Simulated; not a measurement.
# B3N6NaSr3K, a composed functional: a self-consistent calculation at fixed positions

Program: an electronic-structure code (development build), plane waves with its own PAW datasets. The cell is a crystal's, with a point defect. It was generated, and needn't be a real material.

## Input

Lengths are in Å, energies in eV and positions fractional. Keys for the starting density, mixing and convergence are left out.

```yaml
crystal:
  lattice:
    - [-3.823175, 3.847332, 3.802778]
    - [3.814082, -3.832085, 3.778438]
    - [3.827121, 3.836031, -3.787531]
  atoms:
    - { symbol: B, position: [0.99787, 0.501753, 0.492598] }
    - { symbol: B, position: [0.496923, 0.99996, 0.497891] }
    - { symbol: B, position: [0.499067, 0.492234, 0.001685] }
    - { symbol: "N", position: [0.01045, 0.330704, 0.327857] }
    - { symbol: "N", position: [0.321495, 0.999271, 0.325025] }
    - { symbol: "N", position: [0.994596, 0.662128, 0.666205] }
    - { symbol: "N", position: [0.675865, 0.003881, 0.673869] }
    - { symbol: "N", position: [0.329112, 0.329851, 0.003424] }
    - { symbol: "N", position: [0.681326, 0.678358, 0.998958] }
    - { symbol: Na, position: [0.99512, 0.998802, 6.8e-05] }
    - { symbol: Sr, position: [0.50875, 0.505674, 0.503599] }
    - { symbol: Sr, position: [0.499217, 0.000431, 0.007712] }
    - { symbol: K, position: [0.995497, 0.996389, 0.499801] }
    - { symbol: Sr, position: [0.990646, 0.495687, 0.993296] }
kpoints:
  mp_grid: { grid: [4, 4, 4], shift: [0.5, 0.5, 0.0] }
magnetization:
  spin_polarized: false
scf:
  occupations: { method: fermi_dirac }
  lower_state_search: "off"
hamiltonian:
  pseudopotentials: { kind: paw }
  xc:
    exchange: { pbe: { weight: 1.0, kappa: 0.54, mu: 0.1515 } }
    correlation: pbe
total_charge: -2
basis:
  ecutwfc: 420
```

## Result

- Free energy: -16221.0638 eV per cell, -1158.6474 eV per atom (its zero depends on the PAW datasets)
- Energy extrapolated to zero smearing: -16221.0092 eV per cell
- Valence electrons: 89
- k-points at the start of the run: 32
- Spin: not polarised

Electrons near each atom are the smooth valence density's integral over a sphere (radii in Å: B 1.15, N 1.02, Na 1.40, Sr 1.40, K 1.40). The spheres may overlap, only waves up to 11 Å⁻¹ are summed, and the values aren't ionic charges.

| Atom | Electrons |
|---|---|
| B 1 | 4.68 |
| B 2 | 4.45 |
| B 3 | 4.52 |
| N 4 | 5.08 |
| N 5 | 5.08 |
| N 6 | 5.14 |
| N 7 | 5.07 |
| N 8 | 5.17 |
| N 9 | 5.00 |
| Na 10 | 8.50 |
| Sr 11 | 8.13 |
| Sr 12 | 8.12 |
| K 13 | 7.98 |
| Sr 14 | 8.13 |

Long-wave Fourier components of the smooth valence density, as its integral over the cell times exp(-iG·r), in electrons:

| h k l | d, Å | Re | Im |
|---|---|---|---|
| 0 0 1 | 5.421 | 6.46 | -0.23 |
| 1 -1 0 | 5.415 | 6.29 | -0.38 |
| 1 0 0 | 5.407 | 6.53 | 1.22 |
| 1 0 -1 | 5.388 | 7.07 | -0.09 |
| 0 1 -1 | 5.386 | 6.72 | 0.21 |
| 0 1 0 | 5.375 | 5.82 | 0.10 |
| 1 -1 1 | 3.842 | 0.28 | -0.13 |
| 1 -1 -1 | 3.821 | 0.57 | 0.15 |
| 1 1 -1 | 3.791 | 0.22 | -0.02 |
| 2 -1 0 | 3.131 | -4.82 | 0.72 |
| 1 0 1 | 3.131 | -6.67 | 0.41 |
| 0 1 -2 | 3.125 | -5.00 | 0.99 |
| 2 -1 -1 | 3.122 | -5.66 | 0.34 |
| 1 -2 1 | 3.120 | -6.02 | 0.63 |

This state isn't known to be the ground state.
